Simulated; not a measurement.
# Sn8O24Ba8, r2SCAN +U: a self-consistent calculation at fixed positions

Program: an electronic-structure code (development build), plane waves with its own PAW datasets. The cell is a crystal's, with a point defect. It was generated, and needn't be a real material.

## Input

Lengths are in Å, energies in eV and positions fractional. Keys for the starting density, mixing and convergence are left out.

```yaml
crystal:
  lattice:
    - [8.26882466, 0.0, 0.0]
    - [0.0, 8.26882466, 0.0]
    - [0.0, 0.0, 8.26882466]
  atoms:
    - { symbol: Sn, position: [0.0, 0.0, 0.0] }
    - { symbol: Sn, position: [0.0, 0.0, 0.5] }
    - { symbol: Sn, position: [0.0, 0.5, 0.0] }
    - { symbol: Sn, position: [0.0, 0.5, 0.5] }
    - { symbol: Sn, position: [0.5, 0.0, 0.0] }
    - { symbol: Sn, position: [0.5, 0.0, 0.5] }
    - { symbol: Sn, position: [0.5, 0.5, 0.014935214] }
    - { symbol: Sn, position: [0.5, 0.5, 0.485064786] }
    - { symbol: O, position: [0.25, 0.0, 0.0] }
    - { symbol: O, position: [0.25, 0.0, 0.5] }
    - { symbol: O, position: [0.25, 0.5, 0.0] }
    - { symbol: O, position: [0.25, 0.5, 0.5] }
    - { symbol: O, position: [0.75, 0.0, 0.0] }
    - { symbol: O, position: [0.75, 0.0, 0.5] }
    - { symbol: O, position: [0.75, 0.5, 0.0] }
    - { symbol: O, position: [0.75, 0.5, 0.5] }
    - { symbol: O, position: [0.0, 0.25, 0.0] }
    - { symbol: O, position: [0.0, 0.25, 0.5] }
    - { symbol: O, position: [0.0, 0.75, 0.0] }
    - { symbol: O, position: [0.0, 0.75, 0.5] }
    - { symbol: O, position: [0.5, 0.25, 0.0] }
    - { symbol: O, position: [0.5, 0.25, 0.5] }
    - { symbol: O, position: [0.5, 0.75, 0.0] }
    - { symbol: O, position: [0.5, 0.75, 0.5] }
    - { symbol: O, position: [0.0, 0.0, 0.25] }
    - { symbol: O, position: [0.0, 0.0, 0.75] }
    - { symbol: O, position: [0.0, 0.5, 0.25] }
    - { symbol: O, position: [0.0, 0.5, 0.75] }
    - { symbol: O, position: [0.5, 0.0, 0.25] }
    - { symbol: O, position: [0.5, 0.0, 0.75] }
    - { symbol: O, position: [0.5, 0.5, 0.25] }
    - { symbol: O, position: [0.5, 0.5, 0.75] }
    - { symbol: Ba, position: [0.25, 0.25, 0.25] }
    - { symbol: Ba, position: [0.25, 0.25, 0.75] }
    - { symbol: Ba, position: [0.25, 0.75, 0.25] }
    - { symbol: Ba, position: [0.25, 0.75, 0.75] }
    - { symbol: Ba, position: [0.75, 0.25, 0.25] }
    - { symbol: Ba, position: [0.75, 0.25, 0.75] }
    - { symbol: Ba, position: [0.75, 0.75, 0.25] }
    - { symbol: Ba, position: [0.75, 0.75, 0.75] }
kpoints:
  mp_grid: { grid: [2, 2, 2], shift: [0.5, 0.5, 0.5] }
magnetization:
  spin_polarized: true
  initial_magnetization: 1.0
scf:
  occupations: { method: fermi_dirac, width: 0.0104 }
hamiltonian:
  pseudopotentials: { kind: paw }
  xc: r2scan
  hubbard:
    projectors: all-electron-ortho-atomic
    sites: [{ species: O, l: p, u_eff: 8.57 }]
basis:
  ecutwfc: 500
total_charge: 1
```

## Result

- Free energy: -109658.4386 eV per cell, -2741.4610 eV per atom (its zero depends on the PAW datasets)
- Energy extrapolated to zero smearing: -109658.4386 eV per cell
- Valence electrons: 335
- k-points at the start of the run: 4 (the crystal's symmetry wasn't imposed)
- Spin: collinear

Electrons near each atom are the smooth valence density's integral over a sphere (radii in Å: Sn 1.40, O 0.95, Ba 1.40). The spheres may overlap, only waves up to 11 Å⁻¹ are summed, and the values aren't ionic charges. The spin moments are the program's own, from other spheres that don't overlap.

| Atom | Electrons | Spin moment, μB |
|---|---|---|
| Sn 1 | 12.50 | 0.00 |
| Sn 2 | 12.50 | 0.00 |
| Sn 3 | 12.50 | 0.00 |
| Sn 4 | 12.50 | 0.00 |
| Sn 5 | 12.50 | 0.00 |
| Sn 6 | 12.50 | 0.00 |
| Sn 7 | 12.57 | 0.00 |
| Sn 8 | 12.57 | 0.00 |
| O 9 | 5.86 | 0.00 |
| O 10 | 5.86 | 0.00 |
| O 11 | 5.85 | 0.00 |
| O 12 | 5.85 | 0.00 |
| O 13 | 5.86 | 0.00 |
| O 14 | 5.86 | 0.00 |
| O 15 | 5.85 | 0.00 |
| O 16 | 5.85 | 0.00 |
| O 17 | 5.86 | 0.00 |
| O 18 | 5.86 | 0.00 |
| O 19 | 5.86 | 0.00 |
| O 20 | 5.86 | 0.00 |
| O 21 | 5.85 | 0.00 |
| O 22 | 5.85 | 0.00 |
| O 23 | 5.85 | 0.00 |
| O 24 | 5.85 | 0.00 |
| O 25 | 5.86 | 0.00 |
| O 26 | 5.85 | 0.00 |
| O 27 | 5.86 | 0.00 |
| O 28 | 5.86 | 0.00 |
| O 29 | 5.86 | 0.00 |
| O 30 | 5.86 | 0.00 |
| O 31 | 5.96 | 0.00 |
| O 32 | 5.54 | -0.86 |
| Ba 33 | 7.33 | 0.00 |
| Ba 34 | 7.33 | -0.01 |
| Ba 35 | 7.33 | 0.00 |
| Ba 36 | 7.33 | 0.00 |
| Ba 37 | 7.33 | 0.00 |
| Ba 38 | 7.33 | 0.00 |
| Ba 39 | 7.33 | 0.00 |
| Ba 40 | 7.33 | -0.01 |

Long-wave Fourier components of the smooth valence density, as its integral over the cell times exp(-iG·r), in electrons:

| h k l | d, Å | Re | Im |
|---|---|---|---|
| 0 0 1 | 8.269 | 0.00 | -2.56 |
| 0 1 0 | 8.269 | 0.32 | 0.00 |
| 1 0 0 | 8.269 | 0.32 | 0.00 |
| 0 1 1 | 5.847 | 0.00 | 2.39 |
| 0 1 -1 | 5.847 | 0.00 | -2.39 |
| 1 0 1 | 5.847 | 0.00 | 2.39 |
| 1 0 -1 | 5.847 | 0.00 | -2.39 |
| 1 1 0 | 5.847 | -0.30 | 0.00 |
| 1 -1 0 | 5.847 | -0.39 | 0.00 |
| 1 1 1 | 4.774 | 0.00 | -2.22 |
| 1 1 -1 | 4.774 | 0.00 | 2.22 |
| 1 -1 1 | 4.774 | 0.00 | -2.33 |
| 1 -1 -1 | 4.774 | 0.00 | 2.33 |
| 0 0 2 | 4.134 | 78.8 | 0.00 |

This state isn't known to be the ground state.
